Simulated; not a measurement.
# Mg2W2O6, r2SCAN: a self-consistent calculation at fixed positions

Program: an electronic-structure code (development build), plane waves with its own PAW datasets. The cell is disordered. It was generated, and needn't be a real material.

## Input

Lengths are in Å, energies in eV and positions fractional. Keys for the starting density, mixing and convergence are left out.

```yaml
crystal:
  lattice:
    - [6.850039, -0.57711, -0.484805]
    - [0.046012, 4.327072, 0.339709]
    - [0.339762, 1.096208, 5.307104]
  atoms:
    - { symbol: Mg, position: [0.035976, 0.400421, 0.629197] }
    - { symbol: Mg, position: [0.909068, 0.424082, 0.126548] }
    - { symbol: W, position: [0.518778, 0.55228, 0.571346] }
    - { symbol: W, position: [0.618787, 0.927649, 0.99671] }
    - { symbol: O, position: [0.423008, 0.376653, 0.097314] }
    - { symbol: O, position: [0.241109, 0.922088, 0.520496] }
    - { symbol: O, position: [0.011943, 0.902904, 0.318356] }
    - { symbol: O, position: [0.279729, 0.121451, 0.903908] }
    - { symbol: O, position: [0.729657, 0.089438, 0.524545] }
    - { symbol: O, position: [0.046412, 0.850522, 0.788935] }
kpoints:
  mp_grid: { grid: [3, 4, 4], shift: [0.5, 0.0, 0.0] }
magnetization:
  spin_polarized: false
scf:
  occupations: { method: gaussian, width: 0.0373 }
  lower_state_search: "off"
hamiltonian:
  pseudopotentials: { kind: paw }
  xc: r2scan
basis:
  ecutwfc: 500
```

## Result

- Free energy: -28036.0522 eV per cell, -2803.6052 eV per atom (its zero depends on the PAW datasets)
- Energy extrapolated to zero smearing: -28036.0504 eV per cell
- Valence electrons: 84
- k-points at the start of the run: 26
- Spin: not polarised

Electrons near each atom are the smooth valence density's integral over a sphere (radii in Å: Mg 1.40, W 1.40, O 0.95). The spheres may overlap, only waves up to 11 Å⁻¹ are summed, and the values aren't ionic charges.

| Atom | Electrons |
|---|---|
| Mg 1 | 8.70 |
| Mg 2 | 8.75 |
| W 3 | 11.62 |
| W 4 | 11.69 |
| O 5 | 5.32 |
| O 6 | 5.31 |
| O 7 | 5.37 |
| O 8 | 5.31 |
| O 9 | 5.40 |
| O 10 | 5.39 |

Long-wave Fourier components of the smooth valence density, as its integral over the cell times exp(-iG·r), in electrons:

| h k l | d, Å | Re | Im |
|---|---|---|---|
| 1 0 0 | 6.870 | 0.21 | 2.21 |
| 0 0 1 | 5.215 | -1.50 | 6.76 |
| 0 1 0 | 4.157 | 2.41 | -1.16 |
| 1 0 -1 | 4.157 | -10.3 | 4.55 |
| 1 0 1 | 4.151 | 1.98 | 2.07 |
| 0 1 1 | 3.806 | 3.83 | -2.39 |
| 1 -1 0 | 3.681 | 0.56 | 0.96 |
| 1 1 0 | 3.444 | -0.77 | -3.09 |
| 2 0 0 | 3.435 | 16.0 | -6.09 |
| 1 -1 -1 | 3.433 | 0.05 | -3.23 |
| 1 1 1 | 3.235 | -16.2 | 1.78 |
| 0 1 -1 | 2.884 | 4.62 | -4.45 |
| 2 0 -1 | 2.871 | -12.3 | 6.03 |
| 2 0 1 | 2.866 | 8.89 | 6.54 |

This state isn't known to be the ground state.
